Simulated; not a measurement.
# Ir8Mn2Yb4, RPBE: a self-consistent calculation at fixed positions

Program: an electronic-structure code (development build), plane waves with its own PAW datasets. The cell is a known structure type with other elements put in, at an estimated volume. It was generated, and needn't be a real material.

## Input

Lengths are in Å, energies in eV and positions fractional. Keys for the starting density, mixing and convergence are left out.

```yaml
crystal:
  lattice:
    - [0.0, 5.150429, 5.150429]
    - [5.150429, 0.0, 5.150429]
    - [5.150429, 5.150429, 0.0]
  atoms:
    - { symbol: Ir, position: [0.375, 0.375, 0.375] }
    - { symbol: Ir, position: [0.375, 0.875, 0.875] }
    - { symbol: Ir, position: [0.375, 0.375, 0.875] }
    - { symbol: Ir, position: [0.875, 0.375, 0.875] }
    - { symbol: Ir, position: [0.875, 0.375, 0.375] }
    - { symbol: Ir, position: [0.875, 0.875, 0.875] }
    - { symbol: Ir, position: [0.375, 0.875, 0.375] }
    - { symbol: Ir, position: [0.875, 0.875, 0.375] }
    - { symbol: Mn, position: [0.0, 0.0, 0.0] }
    - { symbol: Mn, position: [0.25, 0.25, 0.25] }
    - { symbol: Yb, position: [0.625, 0.625, 0.625] }
    - { symbol: Yb, position: [0.125, 0.625, 0.625] }
    - { symbol: Yb, position: [0.625, 0.625, 0.125] }
    - { symbol: Yb, position: [0.625, 0.125, 0.625] }
kpoints:
  mp_grid: { grid: [3, 3, 3], shift: [0.0, 0.0, 0.0] }
magnetization:
  spin_polarized: false
scf:
  occupations: { method: fermi_dirac }
  lower_state_search: "off"
hamiltonian:
  pseudopotentials: { kind: paw }
  xc: rpbe
basis:
  ecutwfc: 420
```

## Result

- Free energy: -158608.1804 eV per cell, -11329.1557 eV per atom (its zero depends on the PAW datasets)
- Energy extrapolated to zero smearing: -158607.8569 eV per cell
- Valence electrons: 262
- k-points at the start of the run: 4
- Spin: not polarised

Electrons near each atom are the smooth valence density's integral over a sphere (radii in Å: Ir 1.40, Mn 1.40, Yb 1.40). The spheres may overlap, only waves up to 11 Å⁻¹ are summed, and the values aren't ionic charges.

| Atom | Electrons |
|---|---|
| Ir 1 | 16.10 |
| Ir 2 | 16.10 |
| Ir 3 | 16.10 |
| Ir 4 | 16.10 |
| Ir 5 | 16.10 |
| Ir 6 | 16.10 |
| Ir 7 | 16.10 |
| Ir 8 | 16.10 |
| Mn 9 | 15.50 |
| Mn 10 | 15.50 |
| Yb 11 | 22.77 |
| Yb 12 | 22.77 |
| Yb 13 | 22.77 |
| Yb 14 | 22.77 |

Long-wave Fourier components of the smooth valence density, as its integral over the cell times exp(-iG·r), in electrons:

| h k l | d, Å | Re | Im |
|---|---|---|---|
| 0 0 1 | 5.947 | -16.8 | 16.8 |
| 0 1 0 | 5.947 | -16.8 | 16.8 |
| 1 0 0 | 5.947 | -16.8 | 16.8 |
| 1 1 1 | 5.947 | -16.8 | -16.8 |
| 0 1 -1 | 3.642 | 22.7 | 0.00 |
| 1 0 -1 | 3.642 | 22.7 | 0.00 |
| 1 1 2 | 3.642 | 22.7 | 0.00 |
| 1 2 1 | 3.642 | 22.7 | 0.00 |
| 1 -1 0 | 3.642 | 22.7 | 0.00 |
| 2 1 1 | 3.642 | 22.7 | 0.00 |
| 0 1 2 | 3.106 | 34.2 | 34.2 |
| 0 2 1 | 3.106 | 34.2 | 34.2 |
| 1 0 2 | 3.106 | 34.2 | 34.2 |
| 1 1 -1 | 3.106 | 34.2 | -34.2 |

This state isn't known to be the ground state.
